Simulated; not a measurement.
# Mg3Tm3Ga3, PBEsol: a self-consistent calculation at fixed positions

Program: an electronic-structure code (development build), plane waves with its own PAW datasets. The cell is strained, with displaced atoms. It was generated, and needn't be a real material.

## Input

Lengths are in Å, energies in eV and positions fractional. Keys for the starting density, mixing and convergence are left out.

```yaml
crystal:
  lattice:
    - [3.429, 6.171181, 0.126822]
    - [-3.662732, 6.306126, 0.22899]
    - [-0.062267, 0.125201, 4.235525]
  atoms:
    - { symbol: Mg, position: [0.232844, 0.758138, 0.501399] }
    - { symbol: Mg, position: [0.759775, 0.999566, 0.498157] }
    - { symbol: Mg, position: [0.987673, 0.251465, 0.505454] }
    - { symbol: Tm, position: [0.56692, 0.436688, 0.001295] }
    - { symbol: Tm, position: [0.427026, 0.996008, 0.996968] }
    - { symbol: Tm, position: [0.004563, 0.565081, 0.99551] }
    - { symbol: Ga, position: [0.663948, 0.671664, 0.494202] }
    - { symbol: Ga, position: [0.329497, 0.332048, 0.488156] }
    - { symbol: Ga, position: [0.997927, 0.995687, 0.005772] }
kpoints:
  mp_grid: { grid: [3, 3, 4], shift: [0.5, 0.0, 0.0] }
magnetization:
  spin_polarized: false
scf:
  occupations: { method: fermi_dirac }
  lower_state_search: "off"
hamiltonian:
  pseudopotentials: { kind: paw }
  xc: pbesol
basis:
  ecutwfc: 420
```

## Result

- Free energy: -55355.3915 eV per cell, -6150.5991 eV per atom (its zero depends on the PAW datasets)
- Energy extrapolated to zero smearing: -55354.8021 eV per cell
- Valence electrons: 138
- k-points at the start of the run: 19
- Spin: not polarised

Electrons near each atom are the smooth valence density's integral over a sphere (radii in Å: Mg 1.40, Tm 1.40, Ga 1.40). The spheres may overlap, only waves up to 11 Å⁻¹ are summed, and the values aren't ionic charges.

| Atom | Electrons |
|---|---|
| Mg 1 | 9.12 |
| Mg 2 | 9.12 |
| Mg 3 | 9.08 |
| Tm 4 | 20.91 |
| Tm 5 | 20.90 |
| Tm 6 | 20.92 |
| Ga 7 | 12.19 |
| Ga 8 | 12.18 |
| Ga 9 | 12.19 |

Long-wave Fourier components of the smooth valence density, as its integral over the cell times exp(-iG·r), in electrons:

| h k l | d, Å | Re | Im |
|---|---|---|---|
| 0 1 0 | 6.258 | -7.59 | 1.20 |
| 1 1 0 | 6.228 | -6.72 | -0.43 |
| 1 0 0 | 6.065 | -6.14 | -0.65 |
| 0 0 1 | 4.229 | 20.5 | -0.60 |
| 1 2 0 | 3.640 | 3.08 | -12.3 |
| 1 1 1 | 3.595 | -1.28 | -1.62 |
| 0 1 1 | 3.594 | -3.23 | 0.83 |
| 1 -1 0 | 3.543 | 2.36 | -11.6 |
| 2 1 0 | 3.526 | 3.87 | 15.9 |
| 1 0 1 | 3.476 | -2.99 | -0.62 |
| 1 0 -1 | 3.462 | -3.02 | -2.13 |
| 0 1 -1 | 3.421 | -2.48 | 0.61 |
| 1 1 -1 | 3.409 | -2.55 | -0.45 |
| 0 2 0 | 3.129 | 30.6 | 2.21 |

This state isn't known to be the ground state.
